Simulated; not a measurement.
# NaScO2, PBE: a self-consistent calculation at fixed positions

Program: an electronic-structure code (development build), plane waves with its own PAW datasets. The cell is a slab in vacuum. It was generated, and needn't be a real material.

## Input

Lengths are in Å, energies in eV and positions fractional. Keys for the starting density, mixing and convergence are left out.

```yaml
crystal:
  lattice:
    - [6.590908, 0.0, 0.0]
    - [0.03545, 3.154791, 0.0]
    - [0.0, 0.0, 12.102041]
  atoms:
    - { symbol: Na, position: [0.38412, 0.748932, 0.095343] }
    - { symbol: Sc, position: [0.883662, 0.757597, 0.091925] }
    - { symbol: O, position: [0.659062, 0.244424, 0.098119] }
    - { symbol: O, position: [0.116079, 0.239222, 0.079928] }
kpoints:
  mp_grid: { grid: [3, 6, 1], shift: [0.5, 0.0, 0.0] }
magnetization:
  spin_polarized: false
scf:
  occupations: { method: fermi_dirac }
  lower_state_search: "off"
hamiltonian:
  pseudopotentials: { kind: paw }
  xc: pbe
basis:
  ecutwfc: 420
```

## Result

- Free energy: -4760.8419 eV per cell, -1190.2105 eV per atom (its zero depends on the PAW datasets)
- Energy extrapolated to zero smearing: -4760.8419 eV per cell
- Valence electrons: 32
- k-points at the start of the run: 10
- Spin: not polarised

Electrons near each atom are the smooth valence density's integral over a sphere (radii in Å: Na 1.40, Sc 1.40, O 0.95). The spheres may overlap, only waves up to 11 Å⁻¹ are summed, and the values aren't ionic charges.

| Atom | Electrons |
|---|---|
| Na 1 | 8.34 |
| Sc 2 | 9.56 |
| O 3 | 5.59 |
| O 4 | 5.57 |

Long-wave Fourier components of the smooth valence density, as its integral over the cell times exp(-iG·r), in electrons:

| h k l | d, Å | Re | Im |
|---|---|---|---|
| 0 0 1 | 12.102 | 26.1 | -17.0 |
| 1 0 0 | 6.590 | 1.97 | 1.72 |
| 0 0 2 | 6.051 | 11.7 | -26.4 |
| 1 0 1 | 5.788 | 3.09 | 0.64 |
| 1 0 -1 | 5.788 | 0.64 | 1.63 |
| 1 0 2 | 4.457 | 3.15 | -1.02 |
| 1 0 -2 | 4.457 | 0.08 | 0.78 |
| 0 0 3 | 4.034 | -4.06 | -25.4 |
| 1 0 3 | 3.441 | 2.13 | -2.30 |
| 1 0 -3 | 3.441 | 0.48 | 0.13 |
| 2 0 0 | 3.295 | 0.02 | 4.05 |
| 2 0 1 | 3.179 | 2.60 | 3.33 |
| 2 0 -1 | 3.179 | -2.42 | 3.17 |
| 0 1 0 | 3.155 | 0.76 | 3.58 |

This state isn't known to be the ground state.
